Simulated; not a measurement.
# Cl4PdK2, PBEsol: a self-consistent calculation at fixed positions

Program: an electronic-structure code (development build), plane waves with its own PAW datasets. The cell is a known structure type with other elements put in, at an estimated volume. It was generated, and needn't be a real material.

## Input

Lengths are in Å, energies in eV and positions fractional. Keys for the starting density, mixing and convergence are left out.

```yaml
crystal:
  lattice:
    - [7.27551, 0.0, 0.0]
    - [0.0, 7.27551, 0.0]
    - [0.0, 0.0, 4.231364]
  atoms:
    - { symbol: Cl, position: [0.23323, 0.23323, 0.0] }
    - { symbol: Cl, position: [0.76677, 0.23323, 0.0] }
    - { symbol: Cl, position: [0.76677, 0.76677, 0.0] }
    - { symbol: Cl, position: [0.23323, 0.76677, 0.0] }
    - { symbol: Pd, position: [0.0, 0.0, 0.0] }
    - { symbol: K, position: [0.5, 0.0, 0.5] }
    - { symbol: K, position: [0.0, 0.5, 0.5] }
kpoints:
  mp_grid: { grid: [3, 3, 4], shift: [0.0, 0.0, 0.5] }
magnetization:
  spin_polarized: false
scf:
  occupations: { method: fermi_dirac }
  lower_state_search: "off"
hamiltonian:
  pseudopotentials: { kind: paw }
  xc: pbesol
basis:
  ecutwfc: 420
```

## Result

- Free energy: -14191.2956 eV per cell, -2027.3279 eV per atom (its zero depends on the PAW datasets)
- Energy extrapolated to zero smearing: -14191.2947 eV per cell
- Valence electrons: 64
- k-points at the start of the run: 6
- Spin: not polarised

Electrons near each atom are the smooth valence density's integral over a sphere (radii in Å: Cl 1.28, Pd 1.40, K 1.40). The spheres may overlap, only waves up to 11 Å⁻¹ are summed, and the values aren't ionic charges.

| Atom | Electrons |
|---|---|
| Cl 1 | 6.18 |
| Cl 2 | 6.18 |
| Cl 3 | 6.18 |
| Cl 4 | 6.18 |
| Pd 5 | 17.18 |
| K 6 | 7.80 |
| K 7 | 7.80 |

Long-wave Fourier components of the smooth valence density, as its integral over the cell times exp(-iG·r), in electrons:

| h k l | d, Å | Re | Im |
|---|---|---|---|
| 0 1 0 | 7.276 | 19.2 | 0.00 |
| 1 0 0 | 7.276 | 19.2 | 0.00 |
| 1 1 0 | 5.145 | 1.43 | 0.00 |
| 1 -1 0 | 5.145 | 1.43 | 0.00 |
| 0 0 1 | 4.231 | 21.3 | 0.00 |
| 0 1 1 | 3.658 | 15.0 | 0.00 |
| 0 1 -1 | 3.658 | 15.0 | 0.00 |
| 1 0 1 | 3.658 | 15.0 | 0.00 |
| 1 0 -1 | 3.658 | 15.0 | 0.00 |
| 0 2 0 | 3.638 | 7.61 | 0.00 |
| 2 0 0 | 3.638 | 7.61 | 0.00 |
| 1 1 1 | 3.268 | 23.2 | 0.00 |
| 1 1 -1 | 3.268 | 23.2 | 0.00 |
| 1 -1 1 | 3.268 | 23.2 | 0.00 |

This state isn't known to be the ground state.
